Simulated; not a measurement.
# Tb3Mn3SiGa2, a composed functional: a self-consistent calculation at fixed positions

Program: an electronic-structure code (development build), plane waves with its own PAW datasets. The cell is strained, with displaced atoms. It was generated, and needn't be a real material.

## Input

Lengths are in Å, energies in eV and positions fractional. Keys for the starting density, mixing and convergence are left out.

```yaml
crystal:
  lattice:
    - [7.225077, -0.007545, 0.060168]
    - [-3.619073, 6.335798, -0.066508]
    - [0.036789, -0.025716, 4.181594]
  atoms:
    - { symbol: Tb, position: [0.534557, 0.970332, 0.504915] }
    - { symbol: Tb, position: [0.449108, 0.432892, 0.503449] }
    - { symbol: Tb, position: [0.997774, 0.554558, 0.483231] }
    - { symbol: Mn, position: [0.254684, 0.030359, 0.978794] }
    - { symbol: Mn, position: [0.778995, 0.787957, 0.027308] }
    - { symbol: Mn, position: [0.009357, 0.243723, 0.009081] }
    - { symbol: Si, position: [0.023037, 0.017201, 0.53661] }
    - { symbol: Ga, position: [0.35632, 0.681282, 0.977467] }
    - { symbol: Ga, position: [0.662409, 0.332482, 0.937882] }
kpoints:
  mp_grid: { grid: [3, 3, 4], shift: [0.5, 0.5, 0.5] }
magnetization:
  spin_polarized: false
scf:
  occupations: { method: fermi_dirac, width: 0.0477 }
  lower_state_search: standard
hamiltonian:
  pseudopotentials: { kind: paw }
  xc: { exchange: r2scan, correlation: pbe }
basis:
  ecutwfc: 500
```

## Result

- Free energy: -49775.0867 eV per cell, -5530.5652 eV per atom (its zero depends on the PAW datasets)
- Energy extrapolated to zero smearing: -49775.0247 eV per cell
- Valence electrons: 132
- k-points at the start of the run: 18
- Spin: not polarised

Electrons near each atom are the smooth valence density's integral over a sphere (radii in Å: Tb 1.40, Mn 1.40, Si 1.40, Ga 1.40). The spheres may overlap, only waves up to 11 Å⁻¹ are summed, and the values aren't ionic charges.

| Atom | Electrons |
|---|---|
| Tb 1 | 16.77 |
| Tb 2 | 16.75 |
| Tb 3 | 16.72 |
| Mn 4 | 14.23 |
| Mn 5 | 14.09 |
| Mn 6 | 14.11 |
| Si 7 | 3.22 |
| Ga 8 | 12.20 |
| Ga 9 | 12.20 |

Long-wave Fourier components of the smooth valence density, as its integral over the cell times exp(-iG·r), in electrons:

| h k l | d, Å | Re | Im |
|---|---|---|---|
| 0 1 0 | 6.332 | -5.01 | -0.98 |
| 1 -1 0 | 6.280 | -5.09 | -0.01 |
| 1 0 0 | 6.270 | -10.1 | -2.10 |
| 0 0 1 | 4.181 | 12.3 | 4.22 |
| 1 -2 0 | 3.648 | 5.47 | 2.74 |
| 1 1 0 | 3.642 | -7.79 | -7.04 |
| 2 -1 0 | 3.612 | -1.02 | 4.29 |
| 1 -1 1 | 3.514 | 18.5 | -0.41 |
| 0 1 -1 | 3.508 | 11.1 | -3.22 |
| 1 0 1 | 3.493 | 13.9 | -5.02 |
| 0 1 1 | 3.470 | 19.1 | -2.55 |
| 1 0 -1 | 3.464 | 11.2 | 6.01 |
| 1 -1 -1 | 3.447 | 10.8 | 4.89 |
| 0 2 0 | 3.166 | 8.46 | 6.51 |

This state isn't known to be the ground state.
